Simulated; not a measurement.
# Mo4Ir4In2, PBE: a self-consistent calculation at fixed positions

Program: an electronic-structure code (development build), plane waves with its own PAW datasets. The cell is a known structure type with other elements put in, at an estimated volume. It was generated, and needn't be a real material.

## Input

Lengths are in Å, energies in eV and positions fractional. Keys for the starting density, mixing and convergence are left out.

```yaml
crystal:
  lattice:
    - [0.0, 5.422429, 0.0]
    - [4.711269, -2.711214, 0.0]
    - [1.764971, 0.0, -7.251202]
  atoms:
    - { symbol: Mo, position: [0.49104, 0.70288, 0.64786] }
    - { symbol: Mo, position: [0.78816, 0.29712, 0.85214] }
    - { symbol: Mo, position: [0.50896, 0.29712, 0.35214] }
    - { symbol: Mo, position: [0.21184, 0.70288, 0.14786] }
    - { symbol: Ir, position: [0.2688, 0.26626, 0.99699] }
    - { symbol: Ir, position: [0.00254, 0.73374, 0.50301] }
    - { symbol: Ir, position: [0.7312, 0.73374, 0.00301] }
    - { symbol: Ir, position: [0.99746, 0.26626, 0.49699] }
    - { symbol: In, position: [0.1345, 0.0, 0.75] }
    - { symbol: In, position: [0.8655, 0.0, 0.25] }
kpoints:
  mp_grid: { grid: [4, 4, 3], shift: [0.0, 0.5, 0.5] }
magnetization:
  spin_polarized: false
scf:
  occupations: { method: fermi_dirac, width: 0.017 }
  lower_state_search: "off"
hamiltonian:
  pseudopotentials: { kind: paw }
  xc: pbe
basis:
  ecutwfc: 420
```

## Result

- Free energy: -78754.2383 eV per cell, -7875.4238 eV per atom (its zero depends on the PAW datasets)
- Energy extrapolated to zero smearing: -78754.2298 eV per cell
- Valence electrons: 150
- k-points at the start of the run: 16
- Spin: not polarised

Electrons near each atom are the smooth valence density's integral over a sphere (radii in Å: Mo 1.40, Ir 1.40, In 1.40). The spheres may overlap, only waves up to 11 Å⁻¹ are summed, and the values aren't ionic charges.

| Atom | Electrons |
|---|---|
| Mo 1 | 12.22 |
| Mo 2 | 12.22 |
| Mo 3 | 12.22 |
| Mo 4 | 12.22 |
| Ir 5 | 16.16 |
| Ir 6 | 16.16 |
| Ir 7 | 16.16 |
| Ir 8 | 16.16 |
| In 9 | 12.11 |
| In 10 | 12.11 |

Long-wave Fourier components of the smooth valence density, as its integral over the cell times exp(-iG·r), in electrons:

| h k l | d, Å | Re | Im |
|---|---|---|---|
| 1 -1 0 | 4.665 | 20.9 | 0.00 |
| 1 0 0 | 4.665 | 20.9 | 0.00 |
| 0 1 0 | 4.578 | 2.25 | 0.00 |
| 1 -1 -1 | 4.158 | 13.6 | 0.00 |
| 1 0 1 | 4.158 | -13.6 | 0.00 |
| 1 -1 1 | 3.725 | 13.0 | 0.00 |
| 1 0 -1 | 3.725 | -13.0 | 0.00 |
| 0 0 2 | 3.626 | 18.8 | 0.00 |
| 0 1 2 | 3.239 | 14.1 | 0.00 |
| 1 0 2 | 3.046 | -3.55 | 0.00 |
| 1 -1 -2 | 3.046 | -3.55 | 0.00 |
| 2 -1 0 | 2.711 | -11.4 | 0.00 |
| 1 0 -2 | 2.709 | 22.1 | 0.00 |
| 1 -1 2 | 2.709 | 22.1 | 0.00 |

This state isn't known to be the ground state.
